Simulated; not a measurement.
# Zn2Co4O8, PBE +U: a self-consistent calculation at fixed positions

Program: an electronic-structure code (development build), plane waves with its own PAW datasets. The cell is a known structure type with other elements put in, at an estimated volume. It was generated, and needn't be a real material.

## Input

Lengths are in Å, energies in eV and positions fractional. Keys for the starting density, mixing and convergence are left out.

```yaml
crystal:
  lattice:
    - [0.0, 3.95306408, 3.95306408]
    - [3.95306408, 0.0, 3.95306408]
    - [3.95306408, 3.95306408, 0.0]
  atoms:
    - { symbol: Zn, position: [0.125, 0.125, 0.125] }
    - { symbol: Zn, position: [0.875, 0.875, 0.875] }
    - { symbol: Co, position: [0.5, 0.5, 0.5] }
    - { symbol: Co, position: [0.0, 0.5, 0.5] }
    - { symbol: Co, position: [0.5, 0.5, 0.0] }
    - { symbol: Co, position: [0.5, 0.0, 0.5] }
    - { symbol: O, position: [0.2636, 0.2636, 0.2636] }
    - { symbol: O, position: [0.2908, 0.7364, 0.7364] }
    - { symbol: O, position: [0.2636, 0.2636, 0.7092] }
    - { symbol: O, position: [0.7364, 0.2908, 0.7364] }
    - { symbol: O, position: [0.7092, 0.2636, 0.2636] }
    - { symbol: O, position: [0.7364, 0.7364, 0.7364] }
    - { symbol: O, position: [0.2636, 0.7092, 0.2636] }
    - { symbol: O, position: [0.7364, 0.7364, 0.2908] }
kpoints:
  mp_grid: { grid: [4, 4, 4], shift: [0.0, 0.0, 0.0] }
magnetization:
  spin_polarized: true
scf:
  occupations: { method: fermi_dirac }
hamiltonian:
  pseudopotentials: { kind: paw }
  xc: pbe
  hubbard:
    projectors: all-electron-ortho-atomic
    sites: [{ species: Co, l: d, u: 3.7, j: 0.84 }]
basis:
  ecutwfc: 420
```

## Result

- Free energy: -31672.7210 eV per cell, -2262.3372 eV per atom (its zero depends on the PAW datasets)
- Energy extrapolated to zero smearing: -31672.7210 eV per cell
- Valence electrons: 140
- k-points at the start of the run: 36 (the crystal's symmetry wasn't imposed)
- Spin: collinear, with every site's spin moment under 0.01 μB

Electrons near each atom are the smooth valence density's integral over a sphere (radii in Å: Zn 1.40, Co 1.39, O 0.95). The spheres may overlap, only waves up to 11 Å⁻¹ are summed, and the values aren't ionic charges.

| Atom | Electrons |
|---|---|
| Zn 1 | 12.26 |
| Zn 2 | 12.26 |
| Co 3 | 18.33 |
| Co 4 | 18.33 |
| Co 5 | 18.33 |
| Co 6 | 18.33 |
| O 7 | 5.81 |
| O 8 | 5.81 |
| O 9 | 5.81 |
| O 10 | 5.81 |
| O 11 | 5.81 |
| O 12 | 5.81 |
| O 13 | 5.81 |
| O 14 | 5.81 |

Long-wave Fourier components of the smooth valence density, as its integral over the cell times exp(-iG·r), in electrons:

| h k l | d, Å | Re | Im |
|---|---|---|---|
| 0 0 1 | 4.565 | -20.5 | 0.00 |
| 0 1 0 | 4.565 | -20.5 | 0.00 |
| 1 0 0 | 4.565 | -20.5 | 0.00 |
| 1 1 1 | 4.565 | 20.5 | 0.00 |
| 0 1 -1 | 2.795 | 17.1 | 0.00 |
| 1 0 -1 | 2.795 | 17.1 | 0.00 |
| 1 1 2 | 2.795 | -17.1 | 0.00 |
| 1 -1 0 | 2.795 | 17.1 | 0.00 |
| 1 2 1 | 2.795 | -17.1 | 0.00 |
| 2 1 1 | 2.795 | -17.1 | 0.00 |
| 0 1 2 | 2.384 | -31.0 | 0.00 |
| 0 2 1 | 2.384 | -31.0 | 0.00 |
| 1 0 2 | 2.384 | -31.0 | 0.00 |
| 1 1 -1 | 2.384 | 31.0 | 0.00 |

This state isn't known to be the ground state.
